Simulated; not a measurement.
# Ta2B4, r2SCAN: a self-consistent calculation at fixed positions

Program: an electronic-structure code (development build), plane waves with its own PAW datasets. The cell is a known structure type with other elements put in, at an estimated volume, with no exact symmetry. It was generated, and needn't be a real material.

## Input

Lengths are in Å, energies in eV and positions fractional. Keys for the starting density, mixing and convergence are left out.

```yaml
crystal:
  lattice:
    - [4.79009742, 2.75612259, -0.01260946]
    - [-1.61058996, 2.78018356, -0.01358889]
    - [0.00050938, -0.01604502, 3.32450369]
  atoms:
    - { symbol: Ta, position: [0.998023, 0.986871, 0.019129] }
    - { symbol: Ta, position: [0.499568, 0.497653, 0.994239] }
    - { symbol: B, position: [0.162304, 0.491623, 0.500766] }
    - { symbol: B, position: [0.670069, 0.000412, 0.489377] }
    - { symbol: B, position: [0.330354, 0.979479, 0.501126] }
    - { symbol: B, position: [0.831661, 0.495593, 0.507711] }
kpoints:
  mp_grid: { grid: [3, 6, 5], shift: [0.5, 0.5, 0.0] }
magnetization:
  spin_polarized: false
scf:
  occupations: { method: gaussian, width: 0.0352 }
  lower_state_search: "off"
hamiltonian:
  pseudopotentials: { kind: paw }
  xc: r2scan
basis:
  ecutwfc: 500
```

## Result

- Free energy: -20518.4813 eV per cell, -3419.7469 eV per atom (its zero depends on the PAW datasets)
- Energy extrapolated to zero smearing: -20518.4802 eV per cell
- Valence electrons: 38
- k-points at the start of the run: 45
- Spin: not polarised

Electrons near each atom are the smooth valence density's integral over a sphere (radii in Å: Ta 1.40, B 1.15). The spheres may overlap, only waves up to 11 Å⁻¹ are summed, and the values aren't ionic charges.

| Atom | Electrons |
|---|---|
| Ta 1 | 11.44 |
| Ta 2 | 11.41 |
| B 3 | 3.24 |
| B 4 | 3.24 |
| B 5 | 3.21 |
| B 6 | 3.27 |

Long-wave Fourier components of the smooth valence density, as the integral over the cell of the density times exp(-iG·r), in electrons:

| h k l | d, Å | Re | Im |
|---|---|---|---|
| 1 0 0 | 5.526 | 0.12 | 0.15 |
| 0 0 1 | 3.324 | 8.35 | -0.65 |
| 0 1 0 | 3.213 | -0.04 | 0.57 |
| 1 0 -1 | 2.854 | -0.16 | 0.96 |
| 1 0 1 | 2.843 | -0.07 | -0.89 |
| 1 -1 0 | 2.781 | 9.32 | -0.38 |
| 1 1 0 | 2.774 | 9.52 | 0.52 |
| 2 0 0 | 2.763 | 9.31 | 0.14 |
| 0 1 -1 | 2.320 | -0.08 | 1.10 |
| 0 1 1 | 2.300 | 0.02 | -0.56 |
| 1 1 -1 | 2.140 | 8.91 | 0.84 |
| 1 -1 1 | 2.139 | 9.22 | -0.71 |
| 2 0 -1 | 2.130 | 9.10 | 0.46 |
| 1 -1 -1 | 2.128 | 9.02 | -0.05 |

This state isn't known to be the ground state.
